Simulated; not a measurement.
# YKSe2, r2SCAN: a self-consistent calculation at fixed positions

Program: an electronic-structure code (development build), plane waves with its own PAW datasets. The cell is a known structure type with other elements put in, then strained and with its atoms displaced. It was generated, and needn't be a real material.

## Input

Lengths are in Å, energies in eV and positions fractional. Keys for the starting density, mixing and convergence are left out.

```yaml
crystal:
  lattice:
    - [4.042995, 0.024546, 0.02707]
    - [-2.00024, 3.436545, -0.025642]
    - [0.03493, -2.324566, 7.376339]
  atoms:
    - { symbol: "Y", position: [0.492395, 0.987353, 0.500295] }
    - { symbol: K, position: [0.998947, 0.991971, 0.997124] }
    - { symbol: Se, position: [0.232821, 0.462419, 0.704024] }
    - { symbol: Se, position: [0.786049, 0.542102, 0.309] }
kpoints:
  mp_grid: { grid: [5, 6, 3], shift: [0.5, 0.0, 0.0] }
magnetization:
  spin_polarized: false
scf:
  occupations: { method: gaussian, width: 0.0399 }
  lower_state_search: "off"
hamiltonian:
  pseudopotentials: { kind: paw }
  xc: r2scan
basis:
  ecutwfc: 500
```

## Result

- Free energy: -16366.2215 eV per cell, -4091.5554 eV per atom (its zero depends on the PAW datasets)
- Energy extrapolated to zero smearing: -16366.2215 eV per cell
- Valence electrons: 52
- k-points at the start of the run: 46
- Spin: not polarised

Electrons near each atom are the smooth valence density's integral over a sphere (radii in Å: Y 1.40, K 1.40, Se 1.40). The spheres may overlap, only waves up to 11 Å⁻¹ are summed, and the values aren't ionic charges.

| Atom | Electrons |
|---|---|
| Y 1 | 8.98 |
| K 2 | 7.88 |
| Se 3 | 15.27 |
| Se 4 | 15.30 |

Long-wave Fourier components of the smooth valence density, as its integral over the cell times exp(-iG·r), in electrons:

| h k l | d, Å | Re | Im |
|---|---|---|---|
| 0 0 1 | 7.368 | -11.2 | 0.57 |
| 0 0 2 | 3.684 | -7.20 | 1.79 |
| 1 0 0 | 3.467 | 3.64 | -0.49 |
| 1 -1 0 | 3.419 | 1.64 | -0.15 |
| 0 1 -1 | 3.411 | 1.58 | -0.25 |
| 1 0 -1 | 3.334 | -11.8 | 0.66 |
| 1 -1 1 | 3.324 | -11.3 | 1.62 |
| 0 1 0 | 3.285 | -11.3 | 1.06 |
| 1 0 1 | 2.971 | 29.3 | -1.57 |
| 0 1 -2 | 2.935 | 29.9 | 1.84 |
| 1 -1 -1 | 2.918 | 29.7 | -0.53 |
| 1 -1 2 | 2.749 | 11.1 | -1.30 |
| 1 0 -2 | 2.736 | 9.66 | -0.17 |
| 0 1 1 | 2.710 | 11.1 | -0.67 |

This state isn't known to be the ground state.
